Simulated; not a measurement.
# Ca2Mg4, a composed functional: a self-consistent calculation at fixed positions

Program: an electronic-structure code (development build), plane waves with its own PAW datasets. The cell is a known structure type with other elements put in, at an estimated volume. It was generated, and needn't be a real material.

## Input

Lengths are in Å, energies in eV and positions fractional. Keys for the starting density, mixing and convergence are left out.

```yaml
crystal:
  lattice:
    - [0.0, 4.047597, 4.047597]
    - [4.047597, 0.0, 4.047597]
    - [4.047597, 4.047597, 0.0]
  atoms:
    - { symbol: Ca, position: [0.125, 0.125, 0.125] }
    - { symbol: Ca, position: [0.875, 0.875, 0.875] }
    - { symbol: Mg, position: [0.5, 0.5, 0.5] }
    - { symbol: Mg, position: [0.0, 0.5, 0.5] }
    - { symbol: Mg, position: [0.5, 0.5, 0.0] }
    - { symbol: Mg, position: [0.5, 0.0, 0.5] }
kpoints:
  mp_grid: { grid: [2, 2, 2], shift: [0, 0, 0] }
magnetization:
  spin_polarized: false
scf:
  occupations: { method: fermi_dirac, width: 0.0628 }
hamiltonian:
  pseudopotentials: { kind: paw }
  xc:
    exchange: pbe
    correlation: pbe
    exx: { coeff: 0.488, omega: 0.313 }
basis:
  ecutwfc: 420
```

## Result

The hybrid ran on the mesh above. Its free energy and density were then corrected to a 4×4×4 mesh, by adding the change that a PBE run showed between the two meshes.

- Free energy: -11333.4582 eV per cell, -1888.9097 eV per atom (its zero depends on the PAW datasets)
- Valence electrons: 60
- k-points at the start of the run: 3
- Spin: not polarised

Electrons near each atom are the smooth valence density's integral over a sphere (radii in Å: Ca 1.40, Mg 1.40). The spheres may overlap, only waves up to 11 Å⁻¹ are summed, and the values aren't ionic charges.

| Atom | Electrons |
|---|---|
| Ca 1 | 8.43 |
| Ca 2 | 8.43 |
| Mg 3 | 9.08 |
| Mg 4 | 9.08 |
| Mg 5 | 9.08 |
| Mg 6 | 9.08 |

Long-wave Fourier components of the smooth valence density, as its integral over the cell times exp(-iG·r), in electrons:

| h k l | d, Å | Re | Im |
|---|---|---|---|
| 0 0 1 | 4.674 | -6.31 | 0.00 |
| 0 1 0 | 4.674 | -6.31 | 0.00 |
| 1 0 0 | 4.674 | -6.31 | 0.00 |
| 1 1 1 | 4.674 | 6.31 | 0.00 |
| 1 2 1 | 2.862 | -10.6 | 0.00 |
| 2 1 1 | 2.862 | -10.6 | 0.00 |
| 0 1 -1 | 2.862 | 10.6 | 0.00 |
| 1 0 -1 | 2.862 | 10.6 | 0.00 |
| 1 1 2 | 2.862 | -10.6 | 0.00 |
| 1 -1 0 | 2.862 | 10.6 | 0.00 |
| 0 1 2 | 2.441 | -19.4 | 0.00 |
| 0 2 1 | 2.441 | -19.4 | 0.00 |
| 1 0 2 | 2.441 | -19.4 | 0.00 |
| 1 1 -1 | 2.441 | 19.4 | 0.00 |

This state isn't known to be the ground state.
